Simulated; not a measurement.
# Tl2P2Ca, PBE: a self-consistent calculation at fixed positions

Program: an electronic-structure code (development build), plane waves with its own PAW datasets. The cell is a known structure type with other elements put in, then strained and with its atoms displaced. It was generated, and needn't be a real material.

## Input

Lengths are in Å, energies in eV and positions fractional. Keys for the starting density, mixing and convergence are left out.

```yaml
crystal:
  lattice:
    - [2.255667, 3.865951, 0.020093]
    - [-2.261291, 3.869198, 0.014817]
    - [0.008931, 0.034121, 7.64308]
  atoms:
    - { symbol: Tl, position: [0.381828, 0.308119, 0.63554] }
    - { symbol: Tl, position: [0.673719, 0.701114, 0.371607] }
    - { symbol: P, position: [0.329137, 0.356949, 0.265647] }
    - { symbol: P, position: [0.673249, 0.657002, 0.732116] }
    - { symbol: Ca, position: [0.02219, 0.030618, 0.003378] }
kpoints:
  mp_grid: { grid: [5, 5, 3], shift: [0.5, 0.0, 0.0] }
magnetization:
  spin_polarized: false
scf:
  occupations: { method: fermi_dirac }
  lower_state_search: "off"
hamiltonian:
  pseudopotentials: { kind: paw }
  xc: pbe
basis:
  ecutwfc: 420
```

## Result

- Free energy: -26216.6524 eV per cell, -5243.3305 eV per atom (its zero depends on the PAW datasets)
- Energy extrapolated to zero smearing: -26216.6106 eV per cell
- Valence electrons: 46
- k-points at the start of the run: 38
- Spin: not polarised

Electrons near each atom are the smooth valence density's integral over a sphere (radii in Å: Tl 1.40, P 1.39, Ca 1.40). The spheres may overlap, only waves up to 11 Å⁻¹ are summed, and the values aren't ionic charges.

| Atom | Electrons |
|---|---|
| Tl 1 | 11.40 |
| Tl 2 | 11.39 |
| P 3 | 4.38 |
| P 4 | 4.42 |
| Ca 5 | 8.29 |

Long-wave Fourier components of the smooth valence density, as its integral over the cell times exp(-iG·r), in electrons:

| h k l | d, Å | Re | Im |
|---|---|---|---|
| 0 0 1 | 7.643 | -7.80 | 0.15 |
| 0 1 0 | 3.903 | -2.50 | -0.97 |
| 1 0 0 | 3.898 | -6.44 | 0.89 |
| 1 1 0 | 3.868 | -5.46 | -0.16 |
| 0 0 2 | 3.821 | -0.31 | -0.29 |
| 1 0 1 | 3.482 | 17.7 | -4.09 |
| 0 1 1 | 3.479 | 17.1 | -1.95 |
| 0 1 -1 | 3.473 | 2.66 | -1.22 |
| 1 1 1 | 3.463 | 6.45 | -1.46 |
| 1 0 -1 | 3.463 | 7.75 | -0.38 |
| 1 1 -1 | 3.438 | 17.2 | -4.46 |
| 1 0 2 | 2.738 | -2.17 | 1.08 |
| 0 1 2 | 2.734 | -4.30 | -0.42 |
| 1 1 2 | 2.731 | 16.1 | -4.57 |

This state isn't known to be the ground state.
